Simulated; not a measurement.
# N2Bi2Ca6, PBE: a self-consistent calculation at fixed positions

Program: an electronic-structure code (development build), plane waves with its own PAW datasets. The cell is strained, with displaced atoms. It was generated, and needn't be a real material.

## Input

Lengths are in Å, energies in eV and positions fractional. Keys for the starting density, mixing and convergence are left out.

```yaml
crystal:
  lattice:
    - [4.847411, 0.000173, -4.848669]
    - [0.000455, 4.847598, 0.000282]
    - [4.847924, 0.000737, 4.849182]
  atoms:
    - { symbol: "N", position: [0.006486, 0.517041, 0.450516] }
    - { symbol: "N", position: [0.492779, 0.515501, 0.994655] }
    - { symbol: Bi, position: [0.985855, 0.994298, 0.005855] }
    - { symbol: Bi, position: [0.512044, 0.025272, 0.46757] }
    - { symbol: Ca, position: [0.24669, 0.497435, 0.743422] }
    - { symbol: Ca, position: [0.742826, 0.490474, 0.237447] }
    - { symbol: Ca, position: [0.021682, 0.990017, 0.525405] }
    - { symbol: Ca, position: [0.519171, 0.975798, 0.013742] }
    - { symbol: Ca, position: [0.253014, 0.549443, 0.215613] }
    - { symbol: Ca, position: [0.766896, 0.531973, 0.778843] }
kpoints:
  mp_grid: { grid: [3, 4, 3], shift: [0.0, 0.5, 0.0] }
magnetization:
  spin_polarized: false
scf:
  occupations: { method: fermi_dirac }
  lower_state_search: "off"
hamiltonian:
  pseudopotentials: { kind: paw }
  xc: pbe
basis:
  ecutwfc: 420
```

## Result

- Free energy: -36470.9754 eV per cell, -3647.0975 eV per atom (its zero depends on the PAW datasets)
- Energy extrapolated to zero smearing: -36470.9737 eV per cell
- Valence electrons: 100
- k-points at the start of the run: 18
- Spin: not polarised

Electrons near each atom are the smooth valence density's integral over a sphere (radii in Å: N 1.02, Bi 1.40, Ca 1.40). The spheres may overlap, only waves up to 11 Å⁻¹ are summed, and the values aren't ionic charges.

| Atom | Electrons |
|---|---|
| N 1 | 4.71 |
| N 2 | 4.82 |
| Bi 3 | 13.07 |
| Bi 4 | 13.01 |
| Ca 5 | 8.52 |
| Ca 6 | 8.64 |
| Ca 7 | 8.55 |
| Ca 8 | 8.65 |
| Ca 9 | 8.68 |
| Ca 10 | 8.55 |

Long-wave Fourier components of the smooth valence density, as its integral over the cell times exp(-iG·r), in electrons:

| h k l | d, Å | Re | Im |
|---|---|---|---|
| 0 0 1 | 6.857 | 4.22 | -3.83 |
| 1 0 0 | 6.856 | 0.49 | 1.56 |
| 1 0 -1 | 4.849 | -1.80 | -0.92 |
| 1 0 1 | 4.848 | -0.42 | 6.39 |
| 0 1 0 | 4.848 | -1.02 | 4.47 |
| 0 1 1 | 3.959 | -2.49 | 2.29 |
| 1 1 0 | 3.958 | 0.85 | 3.34 |
| 1 -1 0 | 3.958 | -1.36 | 0.26 |
| 0 1 -1 | 3.958 | -2.97 | 4.16 |
| 0 0 2 | 3.428 | 12.8 | 0.62 |
| 1 -1 -1 | 3.428 | 13.8 | -2.39 |
| 1 1 1 | 3.428 | 13.1 | -2.37 |
| 2 0 0 | 3.428 | 13.2 | -2.16 |
| 1 1 -1 | 3.428 | 13.3 | -1.62 |

This state isn't known to be the ground state.
